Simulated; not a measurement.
# LuFe2O4, r2SCAN: a self-consistent calculation at fixed positions

Program: an electronic-structure code (development build), plane waves with its own PAW datasets. The cell is strained, with displaced atoms. It was generated, and needn't be a real material.

## Input

Lengths are in Å, energies in eV and positions fractional. Keys for the starting density, mixing and convergence are left out.

```yaml
crystal:
  lattice:
    - [3.608058, -0.014567, -0.029261]
    - [-1.816644, 2.91803, 0.029858]
    - [-0.063255, -1.897428, 8.525615]
  atoms:
    - { symbol: Lu, position: [0.995582, 0.009507, 0.999269] }
    - { symbol: Fe, position: [0.219899, 0.440237, 0.6474] }
    - { symbol: Fe, position: [0.790248, 0.559017, 0.354459] }
    - { symbol: O, position: [0.146631, 0.260503, 0.386315] }
    - { symbol: O, position: [0.877568, 0.752321, 0.61419] }
    - { symbol: O, position: [0.292232, 0.595971, 0.875386] }
    - { symbol: O, position: [0.697175, 0.412923, 0.124692] }
kpoints:
  mp_grid: { grid: [6, 6, 2], shift: [0.0, 0.5, 0.5] }
magnetization:
  spin_polarized: false
scf:
  occupations: { method: fermi_dirac, width: 0.0254 }
  lower_state_search: "off"
hamiltonian:
  pseudopotentials: { kind: paw }
  xc: r2scan
basis:
  ecutwfc: 500
```

## Result

- Free energy: -25991.0842 eV per cell, -3713.0120 eV per atom (its zero depends on the PAW datasets)
- Energy extrapolated to zero smearing: -25991.0766 eV per cell
- Valence electrons: 81
- k-points at the start of the run: 36
- Spin: not polarised

Electrons near each atom are the smooth valence density's integral over a sphere (radii in Å: Lu 1.40, Fe 1.40, O 0.95). The spheres may overlap, only waves up to 11 Å⁻¹ are summed, and the values aren't ionic charges.

| Atom | Electrons |
|---|---|
| Lu 1 | 22.98 |
| Fe 2 | 15.73 |
| Fe 3 | 15.70 |
| O 4 | 5.62 |
| O 5 | 5.62 |
| O 6 | 5.76 |
| O 7 | 5.75 |

Long-wave Fourier components of the smooth valence density, as the integral over the cell of the density times exp(-iG·r), in electrons:

| h k l | d, Å | Re | Im |
|---|---|---|---|
| 0 0 1 | 8.535 | 4.63 | 0.22 |
| 0 0 2 | 4.267 | 14.7 | 0.26 |
| 1 -1 0 | 3.063 | 25.0 | 1.01 |
| 1 0 0 | 3.031 | 25.6 | -0.23 |
| 1 -1 1 | 2.979 | -11.6 | 1.92 |
| 1 0 -1 | 2.978 | -11.6 | 0.67 |
| 0 1 -1 | 2.889 | 26.9 | -1.21 |
| 0 0 3 | 2.845 | 35.5 | -0.14 |
| 0 1 0 | 2.844 | -11.5 | -0.83 |
| 1 -1 -1 | 2.795 | 27.3 | 1.48 |
| 1 0 1 | 2.748 | 25.9 | 0.79 |
| 0 1 -2 | 2.639 | 24.9 | -0.74 |
| 1 0 -2 | 2.634 | 21.1 | 0.04 |
| 1 -1 2 | 2.616 | 22.2 | 0.35 |

This state isn't known to be the ground state. Spin polarisation was switched off, and a magnetic state may lie much lower.
